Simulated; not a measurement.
# Y, a composed functional: a self-consistent calculation at fixed positions

Program: an electronic-structure code (development build), plane waves with its own PAW datasets. The cell is a known structure type with other elements put in, at an estimated volume. It was generated, and needn't be a real material.

## Input

Lengths are in Å, energies in eV and positions fractional. Keys for the starting density, mixing and convergence are left out.

```yaml
crystal:
  lattice:
    - [-1.886018, 1.886018, 1.886018]
    - [1.886018, -1.886018, 1.886018]
    - [1.886018, 1.886018, -1.886018]
  atoms:
    - { symbol: "Y", position: [0.0, 0.0, 0.0] }
kpoints:
  mp_grid: { grid: [4, 4, 4], shift: [0, 0, 0] }
magnetization:
  spin_polarized: false
scf:
  occupations: { method: fermi_dirac }
hamiltonian:
  pseudopotentials: { kind: paw }
  xc: { preset: r2scan0, exx: 0.112 }
basis:
  ecutwfc: 500
```

## Result

The hybrid ran on the mesh above. Its free energy and density were then corrected to a 7×7×7 mesh, by adding the change that an r2SCAN run showed between the two meshes.

- Free energy: -3859.1504 eV per cell, -3859.1504 eV per atom (its zero depends on the PAW datasets)
- Valence electrons: 11
- k-points at the start of the run: 8
- Spin: not polarised

Electrons near each atom are the smooth valence density's integral over a sphere (radii in Å: Y 1.40). The spheres may overlap, only waves up to 11 Å⁻¹ are summed, and the values aren't ionic charges.

| Atom | Electrons |
|---|---|
| Y 1 | 8.99 |

Long-wave Fourier components of the smooth valence density, as its integral over the cell times exp(-iG·r), in electrons:

| h k l | d, Å | Re | Im |
|---|---|---|---|
| 1 0 0 | 2.667 | 4.48 | 0.00 |
| 0 0 1 | 2.667 | 4.48 | 0.00 |
| 0 1 0 | 2.667 | 4.48 | 0.00 |
| 0 1 -1 | 2.667 | 4.48 | 0.00 |
| 1 0 -1 | 2.667 | 4.48 | 0.00 |
| 1 -1 0 | 2.667 | 4.48 | 0.00 |
| 1 1 -1 | 1.886 | 2.64 | 0.00 |
| 1 -1 1 | 1.886 | 2.64 | 0.00 |
| 1 -1 -1 | 1.886 | 2.64 | 0.00 |
| 0 1 -2 | 1.540 | 1.37 | 0.00 |
| 0 2 -1 | 1.540 | 1.37 | 0.00 |
| 1 0 1 | 1.540 | 1.37 | 0.00 |
| 1 1 0 | 1.540 | 1.37 | 0.00 |
| 1 1 -2 | 1.540 | 1.37 | 0.00 |

This state isn't known to be the ground state.
